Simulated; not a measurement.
# ScO4H4, a composed functional: a self-consistent calculation at fixed positions

Program: an electronic-structure code (development build), plane waves with its own PAW datasets. The system is an isolated atom, molecule or cluster in a periodic box.

## Input

Lengths are in Å, energies in eV and positions fractional. Keys for the starting density, mixing and convergence are left out.

```yaml
crystal:
  lattice:
    - [13.693052, 0.0, 0.0]
    - [0.0, 12.763427, 0.0]
    - [0.0, 0.0, 13.493712]
  atoms:
    - { symbol: Sc, position: [0.468350478, 0.527766907, 0.495586254] }
    - { symbol: O, position: [0.412272677, 0.635498424, 0.598671048] }
    - { symbol: H, position: [0.374216673, 0.603903, 0.655225391] }
    - { symbol: O, position: [0.625057589, 0.539876551, 0.487291983] }
    - { symbol: H, position: [0.660244517, 0.526616375, 0.549954377] }
    - { symbol: O, position: [0.408434248, 0.559064759, 0.350961947] }
    - { symbol: H, position: [0.339755483, 0.55776366, 0.344774609] }
    - { symbol: O, position: [0.430536184, 0.369540535, 0.538196061] }
    - { symbol: H, position: [0.392602528, 0.364501576, 0.597476925] }
kpoints:
  mp_grid: { grid: [1, 1, 1], shift: [0.0, 0.0, 0.0] }
magnetization:
  spin_polarized: false
scf:
  occupations: { method: fermi_dirac }
  lower_state_search: "off"
hamiltonian:
  pseudopotentials: { kind: paw }
  xc: { exchange: { rpw86: 0.6, slater: 0.4 }, correlation: lyp }
basis:
  ecutwfc: 420
```

## Result

- Free energy: -4437.7172 eV per cell, -493.0797 eV per atom (its zero depends on the PAW datasets)
- Energy extrapolated to zero smearing: -4437.6040 eV per cell
- Valence electrons: 39
- k-points at the start of the run: 1
- Spin: not polarised

Electrons near each atom are the smooth valence density's integral over a sphere (radii in Å: Sc 1.40, O 0.95, H 0.66). The spheres may overlap, only waves up to 11 Å⁻¹ are summed, and the values aren't ionic charges.

| Atom | Electrons |
|---|---|
| Sc 1 | 9.55 |
| O 2 | 5.67 |
| H 3 | 0.94 |
| O 4 | 5.66 |
| H 5 | 0.99 |
| O 6 | 5.71 |
| H 7 | 1.10 |
| O 8 | 5.70 |
| H 9 | 1.07 |

Long-wave Fourier components of the smooth valence density, as its integral over the cell times exp(-iG·r), in electrons:

| h k l | d, Å | Re | Im |
|---|---|---|---|
| 1 0 0 | 13.693 | -32.5 | -7.90 |
| 0 0 1 | 13.494 | -33.4 | -0.04 |
| 0 1 0 | 12.763 | -32.6 | 5.97 |
| 1 0 1 | 9.611 | 28.1 | 4.99 |
| 1 0 -1 | 9.611 | 27.9 | 5.33 |
| 1 1 0 | 9.336 | 28.2 | 0.80 |
| 1 -1 0 | 9.336 | 26.0 | 9.89 |
| 0 1 1 | 9.273 | 28.4 | -2.34 |
| 0 1 -1 | 9.273 | 27.5 | -5.57 |
| 1 1 1 | 7.678 | -23.1 | -1.41 |
| 1 1 -1 | 7.678 | -23.7 | 1.05 |
| 1 -1 1 | 7.678 | -22.3 | -7.16 |
| 1 -1 -1 | 7.678 | -24.5 | -4.95 |
| 2 0 0 | 6.846 | 17.0 | 14.4 |

This state isn't known to be the ground state.
